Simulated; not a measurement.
# Au5Eu, r2SCAN: a self-consistent calculation at fixed positions

Program: an electronic-structure code (development build), plane waves with its own PAW datasets. The cell matches entry 1510555 of the Crystallography Open Database, at 1.032 times its volume per atom.

## Input

Lengths are in Å, energies in eV and positions fractional. Keys for the starting density, mixing and convergence are left out.

```yaml
crystal:
  lattice:
    - [5.635632, 0.0, 0.0]
    - [-2.817816, 4.880603, 0.0]
    - [0.0, 0.0, 4.623927]
  atoms:
    - { symbol: Au, position: [0.3333, 0.6667, 0.0] }
    - { symbol: Au, position: [0.6666, 0.3333, 0.0] }
    - { symbol: Eu, position: [0.0, 0.0, 0.0] }
    - { symbol: Au, position: [0.5, 0.0, 0.5] }
    - { symbol: Au, position: [0.5, 0.5, 0.5] }
    - { symbol: Au, position: [0.0, 0.5, 0.5] }
kpoints:
  mp_grid: { grid: [4, 4, 4], shift: [0.0, 0.0, 0.0] }
magnetization:
  spin_polarized: false
scf:
  occupations: { method: tetrahedron }
hamiltonian:
  pseudopotentials: { kind: paw }
  xc: r2scan
basis:
  ecutwfc: 500
```

## Result

- Free energy: -74592.8497 eV per cell, -12432.1416 eV per atom (its zero depends on the PAW datasets)
- Valence electrons: 112
- k-points at the start of the run: 36 (the crystal's symmetry wasn't imposed)
- Spin: not polarised

Electrons near each atom are the smooth valence density's integral over a sphere (radii in Å: Au 1.40, Eu 1.40). The spheres may overlap, only waves up to 11 Å⁻¹ are summed, and the values aren't ionic charges.

| Atom | Electrons |
|---|---|
| Au 1 | 17.90 |
| Au 2 | 17.90 |
| Eu 3 | 14.60 |
| Au 4 | 17.90 |
| Au 5 | 17.90 |
| Au 6 | 17.90 |

Long-wave Fourier components of the smooth valence density, as its integral over the cell times exp(-iG·r), in electrons:

| h k l | d, Å | Re | Im |
|---|---|---|---|
| 0 1 0 | 4.881 | -18.3 | 0.00 |
| 1 0 0 | 4.881 | -18.3 | 0.00 |
| 1 -1 0 | 4.881 | -18.3 | 0.00 |
| 0 0 1 | 4.624 | -2.48 | 0.00 |
| 0 1 1 | 3.357 | 10.5 | 0.00 |
| 0 1 -1 | 3.357 | 10.5 | 0.00 |
| 1 0 1 | 3.357 | 10.5 | 0.00 |
| 1 0 -1 | 3.357 | 10.5 | 0.00 |
| 1 -1 1 | 3.357 | 10.5 | 0.00 |
| 1 -1 -1 | 3.357 | 10.5 | 0.00 |
| 1 1 0 | 2.818 | 20.0 | 0.01 |
| 1 -2 0 | 2.818 | 20.0 | 0.01 |
| 2 -1 0 | 2.818 | 20.0 | 0.01 |
| 0 2 0 | 2.440 | 26.6 | 0.00 |

This state isn't known to be the ground state.
